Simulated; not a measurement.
# VK3O8C, a composed functional +U: a self-consistent calculation at fixed positions

Program: an electronic-structure code (development build), plane waves with its own PAW datasets. The cell is strained, with displaced atoms. It was generated, and needn't be a real material.

## Input

Lengths are in Å, energies in eV and positions fractional. Keys for the starting density, mixing and convergence are left out.

```yaml
crystal:
  lattice:
    - [4.46654168, 4.63586443, 0.00707077]
    - [4.46028856, -4.62981107, -0.00441584]
    - [3.01538527, -0.00376524, -4.69524709]
  atoms:
    - { symbol: V, position: [0.42255379, 0.41203307, 0.79074273] }
    - { symbol: K, position: [0.00348107, 0.99810309, 0.72585411] }
    - { symbol: K, position: [0.77593144, 0.33260879, 0.1463723] }
    - { symbol: K, position: [0.31976179, 0.76348514, 0.17940388] }
    - { symbol: O, position: [0.31532945, 0.3153705, 0.1415382] }
    - { symbol: O, position: [0.66643922, 0.65531781, 0.72903818] }
    - { symbol: O, position: [0.66793088, 0.65093751, 0.3284799] }
    - { symbol: O, position: [0.91614437, 0.92774245, 0.29808781] }
    - { symbol: O, position: [0.43927192, 0.14950326, 0.71080666] }
    - { symbol: O, position: [0.16034972, 0.44295824, 0.70387527] }
    - { symbol: O, position: [0.66084065, 0.24898946, 0.71158114] }
    - { symbol: O, position: [0.22524609, 0.64223846, 0.73266339] }
    - { symbol: C, position: [0.76727591, 0.73491243, 0.43943557] }
kpoints:
  mp_grid: { grid: [3, 3, 4], shift: [0.5, 0.5, 0.5] }
magnetization:
  spin_polarized: false
scf:
  occupations: { method: fermi_dirac, width: 0.0254 }
hamiltonian:
  pseudopotentials: { kind: paw }
  xc:
    exchange: { pbe: { weight: 1.0, kappa: 0.64, mu: 0.1197 } }
    correlation: pbe
  hubbard:
    projectors: all-electron-ortho-atomic
    sites: [{ species: V, l: d, u_eff: 1.88 }]
basis:
  ecutwfc: 420
```

## Result

- Free energy: -12128.6394 eV per cell, -932.9723 eV per atom (its zero depends on the PAW datasets)
- Energy extrapolated to zero smearing: -12128.6394 eV per cell
- Valence electrons: 92
- k-points at the start of the run: 18
- Spin: not polarised

Electrons near each atom are the smooth valence density's integral over a sphere (radii in Å: V 1.40, K 1.40, O 0.95, C 1.06). The spheres may overlap, only waves up to 11 Å⁻¹ are summed, and the values aren't ionic charges.

| Atom | Electrons |
|---|---|
| V 1 | 14.08 |
| K 2 | 7.83 |
| K 3 | 7.87 |
| K 4 | 7.86 |
| O 5 | 5.65 |
| O 6 | 5.85 |
| O 7 | 5.96 |
| O 8 | 5.89 |
| O 9 | 5.59 |
| O 10 | 5.74 |
| O 11 | 5.59 |
| O 12 | 5.72 |
| C 13 | 5.75 |

Eigenvalues of the Hubbard occupation matrices (for one spin):

- V 1 3d: 0.28 0.30 0.34 0.36 0.37

Long-wave Fourier components of the smooth valence density, as its integral over the cell times exp(-iG·r), in electrons:

| h k l | d, Å | Re | Im |
|---|---|---|---|
| 1 0 0 | 5.843 | -11.3 | -1.70 |
| 0 1 0 | 5.828 | -14.4 | -2.76 |
| 0 1 1 | 4.765 | 7.76 | -16.6 |
| 1 0 1 | 4.760 | 6.66 | -15.6 |
| 0 0 1 | 4.696 | -0.12 | 15.9 |
| 1 -1 0 | 4.633 | 17.2 | -2.15 |
| 1 1 1 | 4.265 | -11.5 | 1.91 |
| 1 1 0 | 3.756 | 12.7 | 11.9 |
| 1 -1 -1 | 3.302 | -6.32 | -3.98 |
| 1 -1 1 | 3.294 | -4.23 | 4.43 |
| 2 0 1 | 3.139 | 8.97 | 21.7 |
| 0 2 1 | 3.137 | 5.89 | 21.9 |
| 1 0 -1 | 3.084 | -12.3 | 0.34 |
| 0 1 -1 | 3.079 | -13.7 | -0.10 |

This state isn't known to be the ground state.
